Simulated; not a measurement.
# Ag3Si3Er3, a composed functional: a self-consistent calculation at fixed positions

Program: an electronic-structure code (development build), plane waves with its own PAW datasets. The cell is a known structure type with other elements put in, at an estimated volume. It was generated, and needn't be a real material.

## Input

Lengths are in Å, energies in eV and positions fractional. Keys for the starting density, mixing and convergence are left out.

```yaml
crystal:
  lattice:
    - [3.53392, 6.120926, 0.0]
    - [-3.53392, 6.120926, 0.0]
    - [0.0, 0.0, 4.168234]
  atoms:
    - { symbol: Ag, position: [0.2498, 0.7502, 0.5] }
    - { symbol: Ag, position: [0.7502, 0.0, 0.5] }
    - { symbol: Ag, position: [0.0, 0.2498, 0.5] }
    - { symbol: Si, position: [0.0, 0.0, 0.0] }
    - { symbol: Si, position: [0.3333, 0.3334, 0.5] }
    - { symbol: Si, position: [0.6667, 0.6666, 0.5] }
    - { symbol: Er, position: [0.5825, 0.4175, 0.0] }
    - { symbol: Er, position: [0.4175, 0.0, 0.0] }
    - { symbol: Er, position: [0.0, 0.5825, 0.0] }
kpoints:
  mp_grid: { grid: [3, 3, 4], shift: [0.0, 0.0, 0.5] }
magnetization:
  spin_polarized: false
scf:
  occupations: { method: fermi_dirac }
  lower_state_search: standard
hamiltonian:
  pseudopotentials: { kind: paw }
  xc: { exchange: r2scan, correlation: pbe }
basis:
  ecutwfc: 500
```

## Result

- Free energy: -61016.4983 eV per cell, -6779.6109 eV per atom (its zero depends on the PAW datasets)
- Energy extrapolated to zero smearing: -61015.9039 eV per cell
- Valence electrons: 135
- k-points at the start of the run: 18 (the crystal's symmetry wasn't imposed)
- Spin: not polarised

Electrons near each atom are the smooth valence density's integral over a sphere (radii in Å: Ag 1.40, Si 1.40, Er 1.40). The spheres may overlap, only waves up to 11 Å⁻¹ are summed, and the values aren't ionic charges.

| Atom | Electrons |
|---|---|
| Ag 1 | 18.17 |
| Ag 2 | 18.18 |
| Ag 3 | 18.17 |
| Si 4 | 3.33 |
| Si 5 | 3.41 |
| Si 6 | 3.41 |
| Er 7 | 19.95 |
| Er 8 | 19.95 |
| Er 9 | 19.95 |

Long-wave Fourier components of the smooth valence density, as its integral over the cell times exp(-iG·r), in electrons:

| h k l | d, Å | Re | Im |
|---|---|---|---|
| 1 0 0 | 6.121 | 2.72 | 0.00 |
| 0 1 0 | 6.121 | 2.72 | 0.00 |
| 1 1 0 | 6.121 | 2.72 | 0.00 |
| 0 0 1 | 4.168 | 3.95 | 0.00 |
| 1 -1 0 | 3.534 | -28.6 | -1.50 |
| 2 1 0 | 3.534 | -28.6 | 1.50 |
| 1 2 0 | 3.534 | -28.6 | -1.50 |
| 0 1 1 | 3.445 | -22.3 | 0.00 |
| 0 1 -1 | 3.445 | -22.3 | 0.00 |
| 1 0 1 | 3.445 | -22.3 | 0.00 |
| 1 0 -1 | 3.445 | -22.3 | 0.00 |
| 1 1 1 | 3.445 | -22.3 | 0.00 |
| 1 1 -1 | 3.445 | -22.3 | 0.00 |
| 2 0 0 | 3.061 | 16.7 | 0.00 |

This state isn't known to be the ground state.
